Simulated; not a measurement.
# O11FTi4B4, PBE: a self-consistent calculation at fixed positions

Program: an electronic-structure code (development build), plane waves with its own PAW datasets. The cell is a crystal's, with a point defect. It was generated, and needn't be a real material.

## Input

Lengths are in Å, energies in eV and positions fractional. Keys for the starting density, mixing and convergence are left out.

```yaml
crystal:
  lattice:
    - [4.605768, 2.867173, -5.229326]
    - [-2.208243, 4.07418, -0.033921]
    - [2.250751, 1.34083, 5.130229]
  atoms:
    - { symbol: O, position: [0.116475, 0.365761, 0.875313] }
    - { symbol: O, position: [0.620543, 0.861924, 0.347971] }
    - { symbol: O, position: [0.398756, 0.371674, 0.147055] }
    - { symbol: O, position: [0.901519, 0.877819, 0.660737] }
    - { symbol: O, position: [0.258882, 0.822475, 0.013135] }
    - { symbol: F, position: [0.738241, 0.324322, 0.510393] }
    - { symbol: O, position: [0.398387, 0.173314, 0.639706] }
    - { symbol: O, position: [0.895281, 0.654123, 0.154544] }
    - { symbol: O, position: [0.10273, 0.137712, 0.367347] }
    - { symbol: O, position: [0.59557, 0.648776, 0.847415] }
    - { symbol: O, position: [0.230837, 0.708213, 0.506695] }
    - { symbol: O, position: [0.747836, 0.189491, 0.986852] }
    - { symbol: Ti, position: [0.009328, 0.993925, 0.001395], spin: 1.0 }
    - { symbol: Ti, position: [0.500351, 0.492972, 0.525961], spin: 1.0 }
    - { symbol: Ti, position: [0.999864, 0.489562, 0.486899], spin: 1.0 }
    - { symbol: Ti, position: [0.481175, 0.026001, 0.979955], spin: 1.0 }
    - { symbol: B, position: [0.244558, 0.481517, 0.990423] }
    - { symbol: B, position: [0.744942, 0.99242, 0.499383] }
    - { symbol: B, position: [0.246709, 0.008324, 0.506187] }
    - { symbol: B, position: [0.761266, 0.478834, 0.999421] }
kpoints:
  mp_grid: { grid: [3, 4, 3], shift: [0.5, 0.0, 0.5] }
magnetization:
  spin_polarized: true
scf:
  occupations: { method: fermi_dirac }
hamiltonian:
  pseudopotentials: { kind: paw }
  xc: pbe
basis:
  ecutwfc: 420
```

## Result

- Free energy: -17688.8631 eV per cell, -884.4432 eV per atom (its zero depends on the PAW datasets)
- Energy extrapolated to zero smearing: -17688.6777 eV per cell
- Valence electrons: 133
- k-points at the start of the run: 19
- Spin: collinear
- Total spin moment of the cell: about 5.0 μB

Electrons near each atom are the smooth valence density's integral over a sphere (radii in Å: O 0.95, F 0.96, Ti 1.40, B 1.15). The spheres may overlap, only waves up to 11 Å⁻¹ are summed, and the values aren't ionic charges. The spin moments are the program's own, from other spheres that don't overlap.

| Atom | Electrons | Spin moment, μB |
|---|---|---|
| O 1 | 6.12 | 0.00 |
| O 2 | 5.97 | 0.00 |
| O 3 | 5.96 | -0.01 |
| O 4 | 5.93 | -0.01 |
| O 5 | 5.79 | -0.03 |
| F 6 | 6.84 | 0.00 |
| O 7 | 5.93 | -0.02 |
| O 8 | 5.87 | -0.01 |
| O 9 | 6.04 | -0.01 |
| O 10 | 5.84 | -0.01 |
| O 11 | 5.87 | -0.01 |
| O 12 | 5.91 | 0.00 |
| Ti 13 | 11.32 | 0.82 |
| Ti 14 | 11.53 | 0.82 |
| Ti 15 | 11.29 | 0.93 |
| Ti 16 | 11.29 | 0.79 |
| B 17 | 6.09 | 0.00 |
| B 18 | 5.38 | 0.01 |
| B 19 | 5.54 | 0.01 |
| B 20 | 4.85 | 0.01 |

Long-wave Fourier components of the smooth valence density, as its integral over the cell times exp(-iG·r), in electrons:

| h k l | d, Å | Re | Im |
|---|---|---|---|
| 1 0 0 | 7.199 | 0.02 | -1.10 |
| 0 0 1 | 5.510 | -0.59 | 2.56 |
| 1 0 -1 | 5.162 | -0.36 | 1.10 |
| 0 1 0 | 4.627 | -0.18 | -3.25 |
| 1 1 0 | 3.992 | 1.56 | 1.69 |
| 1 0 1 | 3.865 | -0.57 | -6.47 |
| 1 -1 0 | 3.800 | 1.93 | -4.21 |
| 2 0 0 | 3.600 | 15.9 | -1.10 |
| 0 1 1 | 3.592 | 21.0 | 0.93 |
| 2 0 -1 | 3.520 | 0.77 | 1.94 |
| 0 1 -1 | 3.497 | 17.5 | 0.74 |
| 1 1 -1 | 3.469 | -0.82 | -2.19 |
| 1 -1 -1 | 3.423 | 0.30 | -0.98 |
| 1 1 1 | 3.039 | -2.17 | 2.98 |

This state isn't known to be the ground state.
